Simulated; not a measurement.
# GdBi2O4Br, PBEsol: a self-consistent calculation at fixed positions

Program: an electronic-structure code (development build), plane waves with its own PAW datasets. The cell is a known structure type with other elements put in, at an estimated volume. It was generated, and needn't be a real material.

## Input

Lengths are in Å, energies in eV and positions fractional. Keys for the starting density, mixing and convergence are left out.

```yaml
crystal:
  lattice:
    - [3.850438, 0.0, 0.0]
    - [0.0, 3.850438, 0.0]
    - [0.0, 0.0, 9.394374]
  atoms:
    - { symbol: Gd, position: [0.0, 0.0, 0.0] }
    - { symbol: Bi, position: [0.5, 0.5, 0.7396] }
    - { symbol: Bi, position: [0.5, 0.5, 0.2604] }
    - { symbol: O, position: [0.5, 0.0, 0.856] }
    - { symbol: O, position: [0.0, 0.5, 0.856] }
    - { symbol: O, position: [0.5, 0.0, 0.144] }
    - { symbol: O, position: [0.0, 0.5, 0.144] }
    - { symbol: Br, position: [0.0, 0.0, 0.5] }
kpoints:
  mp_grid: { grid: [5, 5, 2], shift: [0.5, 0.5, 0.5] }
magnetization:
  spin_polarized: false
scf:
  occupations: { method: fermi_dirac, width: 0.0498 }
  lower_state_search: "off"
hamiltonian:
  pseudopotentials: { kind: paw }
  xc: pbesol
basis:
  ecutwfc: 420
```

## Result

- Free energy: -38689.6511 eV per cell, -4836.2064 eV per atom (its zero depends on the PAW datasets)
- Energy extrapolated to zero smearing: -38689.4962 eV per cell
- Valence electrons: 79
- k-points at the start of the run: 6
- Spin: not polarised

Electrons near each atom are the smooth valence density's integral over a sphere (radii in Å: Gd 1.40, Bi 1.40, O 0.95, Br 1.40). The spheres may overlap, only waves up to 11 Å⁻¹ are summed, and the values aren't ionic charges.

| Atom | Electrons |
|---|---|
| Gd 1 | 16.00 |
| Bi 2 | 12.78 |
| Bi 3 | 12.78 |
| O 4 | 5.69 |
| O 5 | 5.69 |
| O 6 | 5.69 |
| O 7 | 5.69 |
| Br 8 | 6.03 |

Long-wave Fourier components of the smooth valence density, as its integral over the cell times exp(-iG·r), in electrons:

| h k l | d, Å | Re | Im |
|---|---|---|---|
| 0 0 1 | 9.394 | 23.0 | 0.00 |
| 0 0 2 | 4.697 | -8.04 | 0.00 |
| 0 1 0 | 3.850 | -2.64 | 0.00 |
| 1 0 0 | 3.850 | -2.64 | 0.00 |
| 0 1 1 | 3.563 | 9.57 | 0.00 |
| 0 1 -1 | 3.563 | 9.57 | 0.00 |
| 1 0 1 | 3.563 | 9.57 | 0.00 |
| 1 0 -1 | 3.563 | 9.57 | 0.00 |
| 0 0 3 | 3.131 | -5.80 | 0.00 |
| 0 1 2 | 2.978 | 28.7 | 0.00 |
| 0 1 -2 | 2.978 | 28.7 | 0.00 |
| 1 0 2 | 2.978 | 28.7 | 0.00 |
| 1 0 -2 | 2.978 | 28.7 | 0.00 |
| 1 1 0 | 2.723 | 9.17 | 0.00 |

This state isn't known to be the ground state.
